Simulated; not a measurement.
# Mg2Sb2Ba, PBE: a self-consistent calculation at fixed positions

Program: an electronic-structure code (development build), plane waves with its own PAW datasets. The cell is strained, with displaced atoms. It was generated, and needn't be a real material.

## Input

Lengths are in Å, energies in eV and positions fractional. Keys for the starting density, mixing and convergence are left out.

```yaml
crystal:
  lattice:
    - [2.308208, 4.112173, 0.008679]
    - [-2.43421, 4.184921, -0.064439]
    - [0.124162, -0.054667, 7.977446]
  atoms:
    - { symbol: Mg, position: [0.300752, 0.352028, 0.621763] }
    - { symbol: Mg, position: [0.631806, 0.671093, 0.362979] }
    - { symbol: Sb, position: [0.320748, 0.341665, 0.273392] }
    - { symbol: Sb, position: [0.65676, 0.655047, 0.715131] }
    - { symbol: Ba, position: [0.977205, 0.993551, 0.002118] }
kpoints:
  mp_grid: { grid: [5, 4, 3], shift: [0.0, 0.5, 0.5] }
magnetization:
  spin_polarized: false
scf:
  occupations: { method: fermi_dirac }
  lower_state_search: "off"
hamiltonian:
  pseudopotentials: { kind: paw }
  xc: pbe
basis:
  ecutwfc: 420
```

## Result

- Free energy: -22769.8295 eV per cell, -4553.9659 eV per atom (its zero depends on the PAW datasets)
- Energy extrapolated to zero smearing: -22769.8288 eV per cell
- Valence electrons: 60
- k-points at the start of the run: 30
- Spin: not polarised

Electrons near each atom are the smooth valence density's integral over a sphere (radii in Å: Mg 1.40, Sb 1.40, Ba 1.40). The spheres may overlap, only waves up to 11 Å⁻¹ are summed, and the values aren't ionic charges.

| Atom | Electrons |
|---|---|
| Mg 1 | 8.95 |
| Mg 2 | 8.94 |
| Sb 3 | 13.30 |
| Sb 4 | 13.28 |
| Ba 5 | 7.36 |

Long-wave Fourier components of the smooth valence density, as its integral over the cell times exp(-iG·r), in electrons:

| h k l | d, Å | Re | Im |
|---|---|---|---|
| 0 0 1 | 7.974 | -9.52 | -0.89 |
| 0 1 0 | 4.169 | -15.7 | 0.71 |
| 1 1 0 | 4.147 | -12.0 | -0.84 |
| 1 0 0 | 4.062 | -13.6 | -1.70 |
| 0 0 2 | 3.987 | -16.1 | -1.71 |
| 0 1 -1 | 3.747 | 20.5 | 0.20 |
| 1 1 -1 | 3.699 | 2.66 | 1.52 |
| 1 1 1 | 3.660 | 19.4 | 2.16 |
| 1 0 1 | 3.649 | 3.18 | 2.73 |
| 0 1 1 | 3.645 | 4.76 | -0.93 |
| 1 0 -1 | 3.591 | 19.7 | 0.67 |
| 0 1 -2 | 2.931 | 19.1 | -2.06 |
| 1 1 -2 | 2.893 | 3.87 | 0.25 |
| 1 0 2 | 2.874 | 5.19 | -1.27 |

This state isn't known to be the ground state.
